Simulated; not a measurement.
# PbOYb3, PBE: a self-consistent calculation at fixed positions

Program: an electronic-structure code (development build), plane waves with its own PAW datasets. The cell is strained, with displaced atoms. It was generated, and needn't be a real material.

## Input

Lengths are in Å, energies in eV and positions fractional. Keys for the starting density, mixing and convergence are left out.

```yaml
crystal:
  lattice:
    - [4.85339, 0.005941, 0.005979]
    - [0.005941, 4.830868, 0.007152]
    - [0.005979, 0.007152, 4.81246]
  atoms:
    - { symbol: Pb, position: [0.993612, 0.991377, 0.987726] }
    - { symbol: O, position: [0.501792, 0.497091, 0.473712] }
    - { symbol: Yb, position: [0.002713, 0.52006, 0.522847] }
    - { symbol: Yb, position: [0.509978, 0.007609, 0.51765] }
    - { symbol: Yb, position: [0.479057, 0.467685, 0.982516] }
kpoints:
  mp_grid: { grid: [4, 4, 4], shift: [0.5, 0.0, 0.0] }
magnetization:
  spin_polarized: false
scf:
  occupations: { method: fermi_dirac }
  lower_state_search: "off"
hamiltonian:
  pseudopotentials: { kind: paw }
  xc: pbe
basis:
  ecutwfc: 420
```

## Result

- Free energy: -53863.5065 eV per cell, -10772.7013 eV per atom (its zero depends on the PAW datasets)
- Energy extrapolated to zero smearing: -53863.4323 eV per cell
- Valence electrons: 92
- k-points at the start of the run: 32
- Spin: not polarised

Electrons near each atom are the smooth valence density's integral over a sphere (radii in Å: Pb 1.40, O 0.95, Yb 1.40). The spheres may overlap, only waves up to 11 Å⁻¹ are summed, and the values aren't ionic charges.

| Atom | Electrons |
|---|---|
| Pb 1 | 12.20 |
| O 2 | 5.66 |
| Yb 3 | 22.13 |
| Yb 4 | 22.14 |
| Yb 5 | 22.15 |

Long-wave Fourier components of the smooth valence density, as its integral over the cell times exp(-iG·r), in electrons:

| h k l | d, Å | Re | Im |
|---|---|---|---|
| 1 0 0 | 4.853 | -14.6 | -1.24 |
| 0 1 0 | 4.831 | -14.2 | -2.03 |
| 0 0 1 | 4.812 | -14.5 | 7.33 |
| 1 1 0 | 3.428 | -5.04 | 11.1 |
| 1 0 1 | 3.421 | -3.95 | -2.72 |
| 1 -1 0 | 3.420 | -4.25 | -3.19 |
| 0 1 1 | 3.414 | -4.03 | -5.35 |
| 1 0 -1 | 3.413 | -4.27 | -2.92 |
| 0 1 -1 | 3.404 | -4.27 | -3.34 |
| 1 1 1 | 2.797 | 47.3 | -0.72 |
| 1 -1 -1 | 2.788 | 49.0 | 2.82 |
| 1 -1 1 | 2.787 | 49.6 | -2.07 |
| 1 1 -1 | 2.787 | 49.4 | 4.32 |
| 2 0 0 | 2.427 | 51.8 | 1.81 |

This state isn't known to be the ground state.
